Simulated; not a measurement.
# Tl6Lu2, a composed functional +U: a self-consistent calculation at fixed positions

Program: an electronic-structure code (development build), plane waves with its own PAW datasets. The cell is strained, with displaced atoms. It was generated, and needn't be a real material.

## Input

Lengths are in Å, energies in eV and positions fractional. Keys for the starting density, mixing and convergence are left out.

```yaml
crystal:
  lattice:
    - [4.70339, 0.164976, -4.495943]
    - [0.094949, 4.629895, -0.070027]
    - [4.674697, 0.024922, 4.467249]
  atoms:
    - { symbol: Tl, position: [0.239323, 0.50002, 0.744396] }
    - { symbol: Tl, position: [0.778793, 0.5572, 0.244589] }
    - { symbol: Tl, position: [0.006477, 0.017039, 0.506729] }
    - { symbol: Tl, position: [0.532187, 0.002843, 0.020001] }
    - { symbol: Tl, position: [0.238535, 0.477067, 0.234136] }
    - { symbol: Tl, position: [0.759838, 0.449592, 0.752481] }
    - { symbol: Lu, position: [0.012815, 0.926552, 0.007067] }
    - { symbol: Lu, position: [0.542408, 0.964381, 0.490134] }
kpoints:
  mp_grid: { grid: [3, 4, 3], shift: [0.0, 0.5, 0.0] }
magnetization:
  spin_polarized: false
scf:
  occupations: { method: cold, width: 0.0118 }
  lower_state_search: "off"
hamiltonian:
  pseudopotentials: { kind: paw }
  xc: { exchange: b88, correlation: none }
  hubbard:
    projectors: all-electron-ortho-atomic
    sites: [{ species: Lu, l: f, u_eff: 2.55 }]
basis:
  ecutwfc: 420
```

## Result

- Free energy: -97407.7593 eV per cell, -12175.9699 eV per atom (its zero depends on the PAW datasets)
- Energy extrapolated to zero smearing: -97407.7593 eV per cell
- Valence electrons: 128
- k-points at the start of the run: 18
- Spin: not polarised

Electrons near each atom are the smooth valence density's integral over a sphere (radii in Å: Tl 1.40, Lu 1.40). The spheres may overlap, only waves up to 11 Å⁻¹ are summed, and the values aren't ionic charges.

| Atom | Electrons |
|---|---|
| Tl 1 | 11.41 |
| Tl 2 | 11.55 |
| Tl 3 | 11.45 |
| Tl 4 | 11.43 |
| Tl 5 | 11.43 |
| Tl 6 | 11.44 |
| Lu 7 | 22.97 |
| Lu 8 | 22.86 |

Eigenvalues of the Hubbard occupation matrices (for one spin):

- Lu 7 4f: 1.00 1.00 1.00 1.00 1.00 1.00 1.00
- Lu 8 4f: 1.00 1.00 1.00 1.00 1.00 1.00 1.00

Long-wave Fourier components of the smooth valence density, as its integral over the cell times exp(-iG·r), in electrons:

| h k l | d, Å | Re | Im |
|---|---|---|---|
| 1 0 0 | 6.494 | 5.18 | 5.77 |
| 0 0 1 | 6.459 | 1.22 | -3.27 |
| 1 0 1 | 4.686 | 22.2 | -4.25 |
| 0 1 0 | 4.625 | 20.6 | 11.7 |
| 1 0 -1 | 4.480 | 21.2 | -5.65 |
| 1 1 0 | 3.860 | -5.95 | 10.0 |
| 0 1 1 | 3.771 | 2.64 | 2.14 |
| 0 1 -1 | 3.750 | -7.54 | 7.92 |
| 1 -1 0 | 3.681 | -1.90 | 1.87 |
| 1 1 1 | 3.361 | 20.9 | 17.7 |
| 1 1 -1 | 3.268 | 18.2 | 0.34 |
| 2 0 0 | 3.247 | 18.0 | -14.0 |
| 0 0 2 | 3.230 | 20.4 | -4.12 |
| 1 -1 1 | 3.227 | 16.0 | -20.2 |

This state isn't known to be the ground state.
